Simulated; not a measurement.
# I6Te3, a composed functional: a self-consistent calculation at fixed positions

Program: an electronic-structure code (development build), plane waves with its own PAW datasets. The cell is a known structure type with other elements put in, then strained and with its atoms displaced. It was generated, and needn't be a real material.

## Input

Lengths are in Å, energies in eV and positions fractional. Keys for the starting density, mixing and convergence are left out.

```yaml
crystal:
  lattice:
    - [0.042211, 5.426278, 6.213897]
    - [6.050504, 0.16753, 6.088579]
    - [6.285334, 5.53579, -0.067301]
  atoms:
    - { symbol: I, position: [0.778131, 0.225038, 0.259206] }
    - { symbol: I, position: [0.207682, 0.77364, 0.265478] }
    - { symbol: I, position: [0.263765, 0.754743, 0.694501] }
    - { symbol: I, position: [0.78052, 0.215598, 0.779375] }
    - { symbol: I, position: [0.247399, 0.252339, 0.758764] }
    - { symbol: I, position: [0.740538, 0.781049, 0.2117] }
    - { symbol: Te, position: [0.225009, 0.254816, 0.267755] }
    - { symbol: Te, position: [0.776128, 0.741578, 0.736362] }
    - { symbol: Te, position: [0.991055, 0.997333, 0.014953] }
kpoints:
  mp_grid: { grid: [3, 3, 3], shift: [0.5, 0.0, 0.0] }
magnetization:
  spin_polarized: false
scf:
  occupations: { method: cold, width: 0.0358 }
  lower_state_search: "off"
hamiltonian:
  pseudopotentials: { kind: paw }
  xc: { exchange: { slater: 0.49, rpw86: 0.51 }, correlation: lyp }
basis:
  ecutwfc: 420
```

## Result

- Free energy: -65261.5459 eV per cell, -7251.2829 eV per atom (its zero depends on the PAW datasets)
- Energy extrapolated to zero smearing: -65261.5464 eV per cell
- Valence electrons: 150
- k-points at the start of the run: 14
- Spin: not polarised

Electrons near each atom are the smooth valence density's integral over a sphere (radii in Å: I 1.40, Te 1.40). The spheres may overlap, only waves up to 11 Å⁻¹ are summed, and the values aren't ionic charges.

| Atom | Electrons |
|---|---|
| I 1 | 14.96 |
| I 2 | 15.16 |
| I 3 | 14.91 |
| I 4 | 15.23 |
| I 5 | 14.93 |
| I 6 | 14.97 |
| Te 7 | 13.75 |
| Te 8 | 13.74 |
| Te 9 | 14.20 |

Long-wave Fourier components of the smooth valence density, as its integral over the cell times exp(-iG·r), in electrons:

| h k l | d, Å | Re | Im |
|---|---|---|---|
| 0 0 1 | 6.935 | 10.9 | -1.90 |
| 1 1 1 | 6.854 | 9.11 | -0.89 |
| 1 0 0 | 6.755 | 25.9 | 0.73 |
| 0 1 0 | 6.581 | 23.5 | 0.33 |
| 1 1 0 | 6.182 | 15.6 | 2.83 |
| 0 1 1 | 6.139 | 16.1 | -10.5 |
| 1 0 1 | 5.393 | 14.6 | 6.78 |
| 1 0 -1 | 4.427 | 9.71 | 15.0 |
| 1 2 1 | 4.289 | 10.1 | -2.39 |
| 1 1 2 | 4.152 | 11.3 | 1.13 |
| 2 1 1 | 4.087 | 9.99 | -1.88 |
| 0 1 -1 | 4.042 | 10.3 | 0.36 |
| 1 -1 0 | 3.958 | 11.3 | 8.21 |
| 0 1 2 | 3.738 | 25.4 | 1.59 |

This state isn't known to be the ground state.
